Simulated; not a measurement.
# RbO2H2C, CAM-B3LYP: a self-consistent calculation at fixed positions

Program: an electronic-structure code (development build), plane waves with its own PAW datasets. The system is an isolated atom, molecule or cluster in a periodic box.

## Input

Lengths are in Å, energies in eV and positions fractional. Keys for the starting density, mixing and convergence are left out.

```yaml
crystal:
  lattice:
    - [16.303632, 0.0, 0.0]
    - [0.0, 16.303632, 0.0]
    - [0.0, 0.0, 16.303632]
  atoms:
    - { symbol: Rb, position: [0.5, 0.5, 0.5] }
    - { symbol: O, position: [0.5, 0.5, 0.669544606] }
    - { symbol: H, position: [0.5, 0.547596757, 0.705242174] }
    - { symbol: H, position: [0.5, 0.452403243, 0.705242174] }
    - { symbol: C, position: [0.5, 0.5, 0.315911437] }
    - { symbol: O, position: [0.5, 0.5, 0.245375006] }
kpoints:
  mp_grid: { grid: [1, 1, 1], shift: [0, 0, 0] }
magnetization:
  spin_polarized: true
scf:
  occupations: { method: fermi_dirac }
hamiltonian:
  pseudopotentials: { kind: paw }
  xc: cam_b3lyp
basis:
  ecutwfc: 420
```

## Result

- Free energy: -4701.5957 eV per cell, -783.5993 eV per atom (its zero depends on the PAW datasets)
- Energy extrapolated to zero smearing: -4701.5956 eV per cell
- Valence electrons: 27
- k-points at the start of the run: 1
- Spin: collinear
- Total spin moment of the cell: about -1.0 μB

Electrons near each atom are the smooth valence density's integral over a sphere (radii in Å: Rb 1.40, O 0.95, H 0.66, C 1.06). The spheres may overlap, only waves up to 11 Å⁻¹ are summed, and the values aren't ionic charges. The spin moments are the program's own, from other spheres that don't overlap.

| Atom | Electrons | Spin moment, μB |
|---|---|---|
| Rb 1 | 7.43 | -0.02 |
| O 2 | 5.98 | -0.01 |
| H 3 | 1.04 | 0.00 |
| H 4 | 1.04 | 0.00 |
| C 5 | 4.62 | 0.00 |
| O 6 | 5.95 | 0.00 |

Long-wave Fourier components of the smooth valence density, as its integral over the cell times exp(-iG·r), in electrons:

| h k l | d, Å | Re | Im |
|---|---|---|---|
| 0 0 1 | 16.304 | -13.6 | -2.29 |
| 0 1 0 | 16.304 | -26.2 | 0.00 |
| 1 0 0 | 16.304 | -26.3 | 0.00 |
| 0 1 1 | 11.528 | 13.1 | 2.34 |
| 0 1 -1 | 11.528 | 13.1 | -2.34 |
| 1 0 1 | 11.528 | 13.1 | 2.28 |
| 1 0 -1 | 11.528 | 13.1 | -2.28 |
| 1 1 0 | 11.528 | 25.6 | 0.00 |
| 1 -1 0 | 11.528 | 25.6 | 0.00 |
| 1 1 1 | 9.413 | -12.7 | -2.32 |
| 1 1 -1 | 9.413 | -12.7 | 2.32 |
| 1 -1 1 | 9.413 | -12.7 | -2.32 |
| 1 -1 -1 | 9.413 | -12.7 | 2.32 |
| 0 0 2 | 8.152 | -4.75 | -3.80 |

This state isn't known to be the ground state.
